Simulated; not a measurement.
# ITl2EuO4, PBE: a self-consistent calculation at fixed positions

Program: an electronic-structure code (development build), plane waves with its own PAW datasets. The cell is a known structure type with other elements put in, then strained and with its atoms displaced. It was generated, and needn't be a real material.

## Input

Lengths are in Å, energies in eV and positions fractional. Keys for the starting density, mixing and convergence are left out.

```yaml
crystal:
  lattice:
    - [4.041987, -0.015942, 0.018374]
    - [-0.015942, 4.03914, 0.030106]
    - [0.043232, 0.070834, 9.523468]
  atoms:
    - { symbol: I, position: [0.965426, 0.981924, 0.502665] }
    - { symbol: Tl, position: [0.499013, 0.5368, 0.710082] }
    - { symbol: Tl, position: [0.522424, 0.492977, 0.280065] }
    - { symbol: Eu, position: [0.981596, 0.996309, 0.008112] }
    - { symbol: O, position: [0.402242, 0.979626, 0.85814] }
    - { symbol: O, position: [0.993847, 0.574049, 0.847904] }
    - { symbol: O, position: [0.47373, 0.018909, 0.127449] }
    - { symbol: O, position: [0.028177, 0.488712, 0.132683] }
kpoints:
  mp_grid: { grid: [5, 5, 2], shift: [0.5, 0.0, 0.0] }
magnetization:
  spin_polarized: false
scf:
  occupations: { method: fermi_dirac }
  lower_state_search: "off"
hamiltonian:
  pseudopotentials: { kind: paw }
  xc: pbe
basis:
  ecutwfc: 420
```

## Result

- Free energy: -41429.9783 eV per cell, -5178.7473 eV per atom (its zero depends on the PAW datasets)
- Energy extrapolated to zero smearing: -41429.6446 eV per cell
- Valence electrons: 84
- k-points at the start of the run: 26
- Spin: not polarised

Electrons near each atom are the smooth valence density's integral over a sphere (radii in Å: I 1.40, Tl 1.40, Eu 1.40, O 0.95). The spheres may overlap, only waves up to 11 Å⁻¹ are summed, and the values aren't ionic charges.

| Atom | Electrons |
|---|---|
| I 1 | 15.03 |
| Tl 2 | 11.11 |
| Tl 3 | 11.12 |
| Eu 4 | 14.78 |
| O 5 | 5.49 |
| O 6 | 5.47 |
| O 7 | 5.52 |
| O 8 | 5.52 |

Long-wave Fourier components of the smooth valence density, as its integral over the cell times exp(-iG·r), in electrons:

| h k l | d, Å | Re | Im |
|---|---|---|---|
| 0 0 1 | 9.522 | 9.64 | 0.09 |
| 0 0 2 | 4.761 | 5.16 | -3.29 |
| 1 0 0 | 4.042 | 7.28 | 0.71 |
| 0 1 0 | 4.039 | 7.26 | 5.31 |
| 0 1 1 | 3.738 | -1.47 | -0.14 |
| 1 0 1 | 3.733 | 5.55 | -3.88 |
| 1 0 -1 | 3.708 | 1.40 | -4.84 |
| 0 1 -1 | 3.698 | 8.95 | -0.76 |
| 0 0 3 | 3.174 | -7.39 | -2.75 |
| 0 1 2 | 3.103 | 31.1 | -0.53 |
| 1 0 2 | 3.095 | 32.2 | 3.22 |
| 1 0 -2 | 3.067 | 30.6 | 2.90 |
| 0 1 -2 | 3.057 | 35.4 | -0.40 |
| 1 -1 0 | 2.868 | 15.6 | -2.11 |

This state isn't known to be the ground state.
